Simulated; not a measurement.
# CuO2CaLuCl2, r2SCAN +U with spin-orbit coupling: a self-consistent calculation at fixed positions

Program: an electronic-structure code (development build), plane waves with its own PAW datasets. The cell is a crystal's, with a point defect. It was generated, and needn't be a real material.

## Input

Lengths are in Å, energies in eV and positions fractional. Keys for the starting density, mixing and convergence are left out.

```yaml
crystal:
  lattice:
    - [-0.001303, 3.890783, 0.015264]
    - [3.880081, -0.001303, -0.012437]
    - [1.963477, 1.915177, -7.533783]
  atoms:
    - { symbol: Cu, position: [0.007202, 0.990574, 0.998458], spin: 1, spin_axis: [0.2449, 0.23887, -0.93966] }
    - { symbol: O, position: [0.505662, 0.987035, 0.001466] }
    - { symbol: O, position: [0.015195, 0.498807, 0.996225] }
    - { symbol: Ca, position: [0.406069, 0.400871, 0.209625] }
    - { symbol: Lu, position: [0.586359, 0.61328, 0.788781] }
    - { symbol: Cl, position: [0.194966, 0.193376, 0.621505] }
    - { symbol: Cl, position: [0.810787, 0.816145, 0.368919] }
kpoints:
  mp_grid: { grid: [5, 5, 3], shift: [0.5, 0.0, 0.0] }
magnetization:
  noncollinear: true
  spin_orbit: true
scf:
  occupations: { method: gaussian, width: 0.0147 }
hamiltonian:
  pseudopotentials: { kind: paw_fr }
  xc: r2scan
  hubbard:
    projectors: all-electron-ortho-atomic
    sites: [{ species: Cu, l: d, u_eff: 1.3 }]
basis:
  ecutwfc: 500
```

## Result

- Free energy: -26482.4239 eV per cell, -3783.2034 eV per atom (its zero depends on the PAW datasets)
- Energy extrapolated to zero smearing: -26482.4239 eV per cell
- Valence electrons: 80
- k-points at the start of the run: 75
- Spin: spinor wavefunctions
- Total spin moment of the cell: about (0.1, 0.1, -0.2) μB

Electrons near each atom are the smooth valence density's integral over a sphere (radii in Å: Cu 1.40, O 0.95, Ca 1.40, Lu 1.40, Cl 1.28). The spheres may overlap, only waves up to 11 Å⁻¹ are summed, and the values aren't ionic charges. The spin moments are the program's own, under a smooth weight round each atom that overlaps its neighbours', so an atom can show some of a neighbour's spin and they needn't add up to the total.

| Atom | Electrons | Spin moment (x, y, z), μB |
|---|---|---|
| Cu 1 | 19.38 | 0.03, 0.03, -0.11 |
| O 2 | 5.73 | 0.01, 0.01, -0.04 |
| O 3 | 5.73 | 0.01, 0.01, -0.04 |
| Ca 4 | 8.43 | 0.00, 0.00, -0.01 |
| Lu 5 | 22.67 | 0.01, 0.01, -0.02 |
| Cl 6 | 6.25 | 0.00, 0.00, 0.00 |
| Cl 7 | 6.26 | 0.00, 0.00, 0.00 |

Eigenvalues of the Hubbard occupation matrices (spin and orbital together):

- Cu 1 3d: 0.85 0.94 0.96 0.96 0.99 0.99 0.99 0.99 0.99 0.99

Long-wave Fourier components of the smooth valence density, as its integral over the cell times exp(-iG·r), in electrons:

| h k l | d, Å | Re | Im |
|---|---|---|---|
| 0 0 1 | 7.535 | 28.7 | 13.8 |
| 1 0 0 | 3.774 | -2.80 | 5.15 |
| 0 0 2 | 3.768 | 3.35 | 6.29 |
| 0 1 1 | 3.763 | -1.24 | -5.55 |
| 1 0 1 | 3.760 | 1.22 | -9.83 |
| 0 1 0 | 3.752 | -0.56 | 9.90 |
| 1 0 -1 | 3.088 | 15.0 | 10.3 |
| 0 1 2 | 3.080 | 16.6 | -10.0 |
| 1 0 2 | 3.064 | 19.4 | -10.4 |
| 0 1 -1 | 3.061 | 17.8 | 11.8 |
| 1 -1 0 | 2.748 | 32.8 | 2.13 |
| 1 1 1 | 2.747 | 33.0 | 0.98 |
| 1 -1 -1 | 2.590 | 9.15 | -10.1 |
| 1 1 0 | 2.581 | 8.06 | -9.70 |

This state isn't known to be the ground state.
